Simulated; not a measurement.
# Ag2Si2Eu, BLYP with spin-orbit coupling: a self-consistent calculation at fixed positions

Program: an electronic-structure code (development build), plane waves with its own PAW datasets. The cell is strained, with displaced atoms. It was generated, and needn't be a real material.

## Input

Lengths are in Å, energies in eV and positions fractional. Keys for the starting density, mixing and convergence are left out.

```yaml
crystal:
  lattice:
    - [0.035156, 4.298216, -0.000783]
    - [4.347172, 0.035156, -0.007428]
    - [2.200206, 2.167639, -5.311173]
  atoms:
    - { symbol: Ag, position: [0.782593, 0.167842, 0.5153] }
    - { symbol: Ag, position: [0.293596, 0.775234, 0.515552] }
    - { symbol: Si, position: [0.334808, 0.373317, 0.277088] }
    - { symbol: Si, position: [0.691321, 0.631189, 0.729235] }
    - { symbol: Eu, position: [0.936908, 0.980481, 0.017205], spin: 7, spin_axis: [0.00818, 0.99997, -0.00018] }
kpoints:
  mp_grid: { grid: [5, 5, 4], shift: [0.0, 0.0, 0.0] }
magnetization:
  noncollinear: true
  spin_orbit: true
scf:
  occupations: { method: fermi_dirac }
hamiltonian:
  pseudopotentials: { kind: paw_fr }
  xc: blyp
basis:
  ecutwfc: 420
```

## Result

- Free energy: -25291.3294 eV per cell, -5058.2659 eV per atom (its zero depends on the PAW datasets)
- Energy extrapolated to zero smearing: -25291.2604 eV per cell
- Valence electrons: 63
- k-points at the start of the run: 100
- Spin: spinor wavefunctions
- Total spin moment of the cell: about (1.1, 6.6, 0.5) μB

Electrons near each atom are the smooth valence density's integral over a sphere (radii in Å: Ag 1.40, Si 1.40, Eu 1.40). The spheres may overlap, only waves up to 11 Å⁻¹ are summed, and the values aren't ionic charges. The spin moments are the program's own, under a smooth weight round each atom that overlaps its neighbours', so an atom can show some of a neighbour's spin and they needn't add up to the total.

| Atom | Electrons | Spin moment (x, y, z), μB |
|---|---|---|
| Ag 1 | 18.56 | 0.00, 0.00, 0.00 |
| Ag 2 | 18.45 | 0.00, 0.00, 0.00 |
| Si 3 | 3.46 | 0.00, -0.01, 0.00 |
| Si 4 | 3.69 | 0.00, -0.01, 0.00 |
| Eu 5 | 14.78 | 0.98, 6.18, 0.46 |

Long-wave Fourier components of the smooth valence density, as the integral over the cell of the density times exp(-iG·r), in electrons:

| h k l | d, Å | Re | Im |
|---|---|---|---|
| 0 0 1 | 5.307 | -19.9 | 1.72 |
| 0 1 1 | 4.027 | -0.39 | -0.56 |
| 0 1 0 | 4.018 | 18.8 | 3.28 |
| 1 0 1 | 3.984 | 9.14 | 3.43 |
| 1 0 0 | 3.983 | 8.24 | 5.03 |
| 1 1 1 | 3.081 | -12.3 | 7.45 |
| 1 -1 0 | 3.032 | -10.7 | 12.4 |
| 0 1 2 | 2.749 | 18.2 | -1.02 |
| 0 1 -1 | 2.739 | 2.49 | -0.09 |
| 1 0 2 | 2.732 | 9.03 | 1.81 |
| 1 0 -1 | 2.731 | 10.1 | 4.09 |
| 1 1 2 | 2.668 | 29.0 | -2.82 |
| 1 1 0 | 2.662 | 28.3 | 3.03 |
| 0 0 2 | 2.654 | 29.3 | -6.19 |

This state isn't known to be the ground state.
